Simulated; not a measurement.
# Ni12Pr3, PBE: a self-consistent calculation at fixed positions

Program: an electronic-structure code (development build), plane waves with its own PAW datasets. The cell is a known structure type with other elements put in, then strained and with its atoms displaced. It was generated, and needn't be a real material.

## Input

Lengths are in Å, energies in eV and positions fractional. Keys for the starting density, mixing and convergence are left out.

```yaml
crystal:
  lattice:
    - [5.061585, 0.021212, 0.011592]
    - [2.512368, -4.357094, -0.010396]
    - [1.829454, -0.030948, -10.148586]
  atoms:
    - { symbol: Ni, position: [0.597275, 0.013621, 0.819447] }
    - { symbol: Ni, position: [0.45693, 0.981194, 0.219759] }
    - { symbol: Ni, position: [0.515588, 0.506146, 0.791776] }
    - { symbol: Ni, position: [0.910319, 0.539325, 0.183962] }
    - { symbol: Ni, position: [0.401338, 0.53616, 0.209328] }
    - { symbol: Ni, position: [0.100875, 0.450439, 0.822388] }
    - { symbol: Pr, position: [0.105923, 0.993741, 0.650292] }
    - { symbol: Pr, position: [0.870111, 0.983332, 0.333539] }
    - { symbol: Ni, position: [0.332828, 0.327676, 0.998342] }
    - { symbol: Ni, position: [0.623231, 0.718906, 0.008487] }
    - { symbol: Pr, position: [0.006485, 0.987761, 0.022714] }
    - { symbol: Ni, position: [0.458253, 0.331786, 0.604044] }
    - { symbol: Ni, position: [0.119989, 0.339931, 0.402376] }
    - { symbol: Ni, position: [0.523391, 0.626343, 0.420396] }
    - { symbol: Ni, position: [0.859734, 0.586658, 0.558496] }
kpoints:
  mp_grid: { grid: [4, 4, 2], shift: [0.0, 0.0, 0.5] }
magnetization:
  spin_polarized: false
scf:
  occupations: { method: fermi_dirac }
  lower_state_search: "off"
hamiltonian:
  pseudopotentials: { kind: paw }
  xc: pbe
basis:
  ecutwfc: 420
```

## Result

- Free energy: -90880.8434 eV per cell, -6058.7229 eV per atom (its zero depends on the PAW datasets)
- Energy extrapolated to zero smearing: -90880.1639 eV per cell
- Valence electrons: 255
- k-points at the start of the run: 16
- Spin: not polarised

Electrons near each atom are the smooth valence density's integral over a sphere (radii in Å: Ni 1.38, Pr 1.40). The spheres may overlap, only waves up to 11 Å⁻¹ are summed, and the values aren't ionic charges.

| Atom | Electrons |
|---|---|
| Ni 1 | 17.81 |
| Ni 2 | 17.92 |
| Ni 3 | 17.81 |
| Ni 4 | 17.91 |
| Ni 5 | 17.81 |
| Ni 6 | 17.83 |
| Pr 7 | 10.49 |
| Pr 8 | 10.64 |
| Ni 9 | 17.89 |
| Ni 10 | 17.79 |
| Pr 11 | 10.52 |
| Ni 12 | 17.65 |
| Ni 13 | 18.06 |
| Ni 14 | 17.70 |
| Ni 15 | 17.96 |

Long-wave Fourier components of the smooth valence density, as its integral over the cell times exp(-iG·r), in electrons:

| h k l | d, Å | Re | Im |
|---|---|---|---|
| 0 0 1 | 10.152 | 8.32 | -6.30 |
| 0 0 2 | 5.076 | -10.3 | 5.01 |
| 0 1 0 | 4.367 | -55.4 | -0.48 |
| 1 0 0 | 4.346 | -37.7 | -6.11 |
| 1 1 0 | 4.311 | -39.6 | 3.73 |
| 1 0 1 | 4.230 | -18.4 | -9.20 |
| 1 1 1 | 4.210 | -35.2 | 17.5 |
| 0 1 1 | 4.023 | 30.5 | 4.10 |
| 0 1 -1 | 4.001 | -5.32 | 7.75 |
| 1 0 -1 | 3.796 | -10.7 | 1.39 |
| 1 1 -1 | 3.763 | 10.1 | 4.91 |
| 1 0 2 | 3.575 | 16.3 | 3.60 |
| 1 1 2 | 3.571 | -7.90 | -19.4 |
| 0 0 3 | 3.384 | -20.3 | 5.54 |

This state isn't known to be the ground state.
